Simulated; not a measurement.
# Na2O2Hg, a composed functional: a self-consistent calculation at fixed positions

Program: an electronic-structure code (development build), plane waves with its own PAW datasets. The cell matches entry 1537419 of the Crystallography Open Database, at 0.990 times its volume per atom.

## Input

Lengths are in Å, energies in eV and positions fractional. Keys for the starting density, mixing and convergence are left out.

```yaml
crystal:
  lattice:
    - [0.0, 3.40206, 0.0]
    - [3.40206, 0.0, 0.0]
    - [1.70103, 1.70103, -6.628683]
  atoms:
    - { symbol: Na, position: [0.325, 0.325, 0.35] }
    - { symbol: Na, position: [0.675, 0.675, 0.65] }
    - { symbol: O, position: [0.148, 0.148, 0.704] }
    - { symbol: O, position: [0.852, 0.852, 0.296] }
    - { symbol: Hg, position: [0.0, 0.0, 0.0] }
kpoints:
  mp_grid: { grid: [6, 6, 3], shift: [0.5, 0.5, 0.5] }
magnetization:
  spin_polarized: false
scf:
  occupations: { method: fermi_dirac }
  lower_state_search: "off"
hamiltonian:
  pseudopotentials: { kind: paw }
  xc: { exchange: rpbe, correlation: lyp }
basis:
  ecutwfc: 420
```

## Result

- Free energy: -17934.2069 eV per cell, -3586.8414 eV per atom (its zero depends on the PAW datasets)
- Energy extrapolated to zero smearing: -17934.2069 eV per cell
- Valence electrons: 50
- k-points at the start of the run: 33
- Spin: not polarised

Electrons near each atom are the smooth valence density's integral over a sphere (radii in Å: Na 1.40, O 0.95, Hg 1.40). The spheres may overlap, only waves up to 11 Å⁻¹ are summed, and the values aren't ionic charges.

| Atom | Electrons |
|---|---|
| Na 1 | 8.40 |
| Na 2 | 8.40 |
| O 3 | 5.65 |
| O 4 | 5.65 |
| Hg 5 | 18.92 |

Long-wave Fourier components of the smooth valence density, as its integral over the cell times exp(-iG·r), in electrons:

| h k l | d, Å | Re | Im |
|---|---|---|---|
| 0 0 1 | 6.629 | 4.80 | 0.00 |
| 0 0 2 | 3.314 | 0.93 | 0.00 |
| 0 1 0 | 3.295 | 12.9 | 0.00 |
| 0 1 1 | 3.295 | 12.9 | 0.00 |
| 1 0 0 | 3.295 | 12.9 | 0.00 |
| 1 0 1 | 3.295 | 12.9 | 0.00 |
| 0 1 2 | 2.696 | 16.0 | 0.00 |
| 0 1 -1 | 2.696 | 16.0 | 0.00 |
| 1 0 2 | 2.696 | 16.0 | 0.00 |
| 1 0 -1 | 2.696 | 16.0 | 0.00 |
| 1 1 1 | 2.406 | 29.4 | 0.00 |
| 1 -1 0 | 2.406 | 29.4 | 0.00 |
| 1 1 0 | 2.261 | 0.39 | 0.00 |
| 1 1 2 | 2.261 | 0.39 | 0.00 |

This state isn't known to be the ground state.
